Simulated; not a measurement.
# Ce4Cl2N6C2, PBE: a self-consistent calculation at fixed positions

Program: an electronic-structure code (development build), plane waves with its own PAW datasets. The cell is strained, with displaced atoms. It was generated, and needn't be a real material.

## Input

Lengths are in Å, energies in eV and positions fractional. Keys for the starting density, mixing and convergence are left out.

```yaml
crystal:
  lattice:
    - [6.640446, 4.747187, -0.001061]
    - [6.649739, -4.760199, 0.017779]
    - [-0.004938, 0.007792, -3.933141]
  atoms:
    - { symbol: Ce, position: [0.364913, 0.363802, 0.000104] }
    - { symbol: Ce, position: [0.639224, 0.63652, 0.998421] }
    - { symbol: Ce, position: [0.213289, 0.789215, 0.50126] }
    - { symbol: Ce, position: [0.7883, 0.211969, 0.502285] }
    - { symbol: Cl, position: [0.123676, 0.120715, 0.000284] }
    - { symbol: Cl, position: [0.878227, 0.876101, 0.99614] }
    - { symbol: "N", position: [0.343999, 0.657382, 0.001072] }
    - { symbol: "N", position: [0.654391, 0.345757, 0.998491] }
    - { symbol: "N", position: [0.49368, 0.154998, 0.498898] }
    - { symbol: "N", position: [0.505366, 0.849093, 0.501072] }
    - { symbol: "N", position: [0.150953, 0.495197, 0.497555] }
    - { symbol: "N", position: [0.848182, 0.502046, 0.495105] }
    - { symbol: C, position: [0.502459, 0.003233, 0.498066] }
    - { symbol: C, position: [0.000869, 0.498955, 0.492626] }
kpoints:
  mp_grid: { grid: [3, 3, 5], shift: [0.5, 0.5, 0.5] }
magnetization:
  spin_polarized: false
scf:
  occupations: { method: fermi_dirac }
  lower_state_search: "off"
hamiltonian:
  pseudopotentials: { kind: paw }
  xc: pbe
basis:
  ecutwfc: 420
```

## Result

- Free energy: -31285.0824 eV per cell, -2234.6487 eV per atom (its zero depends on the PAW datasets)
- Energy extrapolated to zero smearing: -31284.5760 eV per cell
- Valence electrons: 100
- k-points at the start of the run: 23
- Spin: not polarised

Electrons near each atom are the smooth valence density's integral over a sphere (radii in Å: Ce 1.40, Cl 1.28, N 1.02, C 1.06). The spheres may overlap, only waves up to 11 Å⁻¹ are summed, and the values aren't ionic charges.

| Atom | Electrons |
|---|---|
| Ce 1 | 9.40 |
| Ce 2 | 9.38 |
| Ce 3 | 9.38 |
| Ce 4 | 9.38 |
| Cl 5 | 6.22 |
| Cl 6 | 6.22 |
| N 7 | 4.87 |
| N 8 | 4.88 |
| N 9 | 5.37 |
| N 10 | 5.29 |
| N 11 | 5.37 |
| N 12 | 5.33 |
| C 13 | 5.19 |
| C 14 | 5.25 |

Long-wave Fourier components of the smooth valence density, as its integral over the cell times exp(-iG·r), in electrons:

| h k l | d, Å | Re | Im |
|---|---|---|---|
| 0 1 0 | 7.740 | -8.84 | -0.10 |
| 1 0 0 | 7.725 | -8.87 | 0.09 |
| 1 1 0 | 6.645 | 8.17 | -0.07 |
| 1 -1 0 | 4.754 | -6.61 | -0.42 |
| 1 2 0 | 4.019 | 11.1 | -0.03 |
| 2 1 0 | 4.013 | 10.9 | -0.47 |
| 0 0 1 | 3.933 | -3.79 | -0.02 |
| 0 2 0 | 3.870 | -5.58 | 0.32 |
| 2 0 0 | 3.863 | -5.63 | 0.06 |
| 0 1 -1 | 3.513 | -5.25 | -0.01 |
| 1 0 1 | 3.507 | -5.47 | -0.10 |
| 1 0 -1 | 3.502 | -5.12 | 0.16 |
| 0 1 1 | 3.500 | -5.38 | 0.64 |
| 1 1 -1 | 3.388 | 9.38 | -0.37 |

This state isn't known to be the ground state.
